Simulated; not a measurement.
# YRh2Si2, r2SCAN: a self-consistent calculation at fixed positions

Program: an electronic-structure code (development build), plane waves with its own PAW datasets. The cell is a known structure type with other elements put in, then strained and with its atoms displaced. It was generated, and needn't be a real material.

## Input

Lengths are in Å, energies in eV and positions fractional. Keys for the starting density, mixing and convergence are left out.

```yaml
crystal:
  lattice:
    - [0.042472, 4.15536, 0.017183]
    - [4.178379, 0.042472, -0.062478]
    - [2.182117, 2.079199, -4.894764]
  atoms:
    - { symbol: "Y", position: [0.99694, 0.006439, 0.012564] }
    - { symbol: Rh, position: [0.742064, 0.255947, 0.501624] }
    - { symbol: Rh, position: [0.252841, 0.74384, 0.5133] }
    - { symbol: Si, position: [0.376516, 0.384441, 0.231625] }
    - { symbol: Si, position: [0.62414, 0.626312, 0.749526] }
kpoints:
  mp_grid: { grid: [5, 5, 4], shift: [0.0, 0.5, 0.0] }
magnetization:
  spin_polarized: false
scf:
  occupations: { method: fermi_dirac }
  lower_state_search: "off"
hamiltonian:
  pseudopotentials: { kind: paw }
  xc: r2scan
basis:
  ecutwfc: 500
```

## Result

- Free energy: -17974.1127 eV per cell, -3594.8225 eV per atom (its zero depends on the PAW datasets)
- Energy extrapolated to zero smearing: -17974.0660 eV per cell
- Valence electrons: 53
- k-points at the start of the run: 51
- Spin: not polarised

Electrons near each atom are the smooth valence density's integral over a sphere (radii in Å: Y 1.40, Rh 1.40, Si 1.40). The spheres may overlap, only waves up to 11 Å⁻¹ are summed, and the values aren't ionic charges.

| Atom | Electrons |
|---|---|
| Y 1 | 8.79 |
| Rh 2 | 16.50 |
| Rh 3 | 16.51 |
| Si 4 | 3.72 |
| Si 5 | 3.91 |

Long-wave Fourier components of the smooth valence density, as its integral over the cell times exp(-iG·r), in electrons:

| h k l | d, Å | Re | Im |
|---|---|---|---|
| 0 0 1 | 4.870 | -20.1 | 0.72 |
| 0 1 1 | 3.881 | 3.95 | -0.88 |
| 1 0 0 | 3.833 | 3.14 | 0.12 |
| 1 0 1 | 3.810 | 5.69 | -0.61 |
| 0 1 0 | 3.798 | 2.97 | -0.18 |
| 1 1 1 | 2.976 | -14.1 | 0.19 |
| 1 -1 0 | 2.916 | -14.0 | 0.05 |
| 0 1 2 | 2.601 | 5.73 | -0.86 |
| 1 0 -1 | 2.569 | 4.96 | 0.37 |
| 1 1 2 | 2.557 | 22.5 | -2.16 |
| 1 0 2 | 2.548 | 2.91 | -0.35 |
| 1 -1 -1 | 2.532 | 22.3 | 1.69 |
| 0 1 -1 | 2.527 | 6.21 | 0.16 |
| 1 1 0 | 2.523 | 22.3 | 0.20 |

This state isn't known to be the ground state.
